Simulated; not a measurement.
# Se2CrKPBO4, PBE +U: a self-consistent calculation at fixed positions

Program: an electronic-structure code (development build), plane waves with its own PAW datasets. The cell is a stack of two films. It was generated, and needn't be a real material.

## Input

Lengths are in Å, energies in eV and positions fractional. Keys for the starting density, mixing and convergence are left out.

```yaml
crystal:
  lattice:
    - [4.011637, -8.0e-06, 1.7e-05]
    - [-2.005825, 3.579161, 3.2e-05]
    - [4.5e-05, 0.000117, 10.433147]
  atoms:
    - { symbol: Se, position: [0.71402, 0.149568, 0.497769] }
    - { symbol: Se, position: [0.039799, 0.8133, 0.282077] }
    - { symbol: Cr, position: [0.373434, 0.48632, 0.388887] }
    - { symbol: K, position: [0.709545, 0.152142, 0.095142] }
    - { symbol: P, position: [0.388564, 0.483397, 0.770154] }
    - { symbol: B, position: [0.075343, 0.834321, 0.670823] }
    - { symbol: O, position: [0.517492, 0.448288, 0.927361] }
    - { symbol: O, position: [0.701502, 0.586016, 0.659484] }
    - { symbol: O, position: [0.080226, 0.145733, 0.715512] }
    - { symbol: O, position: [0.260237, 0.74823, 0.767043] }
kpoints:
  mp_grid: { grid: [5, 5, 2], shift: [0.0, 0.0, 0.5] }
magnetization:
  spin_polarized: true
scf:
  occupations: { method: gaussian, width: 0.0523 }
hamiltonian:
  pseudopotentials: { kind: paw }
  xc: pbe
  hubbard: { projectors: atomic, sites: [{ species: Cr, l: d, u_eff: 6.65 }] }
basis:
  ecutwfc: 420
```

## Result

- Free energy: -19032.1860 eV per cell, -1903.2186 eV per atom (its zero depends on the PAW datasets)
- Energy extrapolated to zero smearing: -19032.1860 eV per cell
- Valence electrons: 87
- k-points at the start of the run: 25
- Spin: collinear
- Total spin moment of the cell: about 3.0 μB

Electrons near each atom are the smooth valence density's integral over a sphere (radii in Å: Se 1.40, Cr 1.40, K 1.40, P 1.39, B 1.15, O 0.95). The spheres may overlap, only waves up to 11 Å⁻¹ are summed, and the values aren't ionic charges. The spin moments are the program's own, from other spheres that don't overlap.

| Atom | Electrons | Spin moment, μB |
|---|---|---|
| Se 1 | 15.03 | -0.43 |
| Se 2 | 15.11 | -0.37 |
| Cr 3 | 13.19 | 3.69 |
| K 4 | 7.91 | -0.01 |
| P 5 | 9.85 | 0.00 |
| B 6 | 5.48 | 0.01 |
| O 7 | 5.62 | -0.01 |
| O 8 | 6.10 | -0.02 |
| O 9 | 6.25 | -0.01 |
| O 10 | 6.24 | 0.00 |

Eigenvalues of the Hubbard occupation matrices (spin up; spin down):

- Cr 3 3d: 0.84 0.87 0.99 0.99 0.99; 0.06 0.06 0.06 0.22 0.24

Long-wave Fourier components of the smooth valence density, as its integral over the cell times exp(-iG·r), in electrons:

| h k l | d, Å | Re | Im |
|---|---|---|---|
| 0 0 1 | 10.433 | -21.0 | -2.80 |
| 0 0 2 | 5.217 | -7.69 | 8.49 |
| 0 1 0 | 3.579 | -2.46 | -1.20 |
| 1 -1 0 | 3.500 | 2.68 | -1.74 |
| 1 0 0 | 3.500 | -2.44 | 2.88 |
| 0 0 3 | 3.478 | 6.58 | -9.97 |
| 0 1 1 | 3.385 | 3.50 | -1.66 |
| 0 1 -1 | 3.385 | -4.67 | 6.09 |
| 1 0 1 | 3.318 | -0.15 | -8.31 |
| 1 -1 -1 | 3.318 | 5.43 | -7.90 |
| 1 -1 1 | 3.318 | -3.49 | -2.85 |
| 1 0 -1 | 3.318 | -0.97 | 3.01 |
| 0 1 2 | 2.951 | -5.33 | -34.7 |
| 0 1 -2 | 2.951 | 4.75 | -10.9 |

This state isn't known to be the ground state.
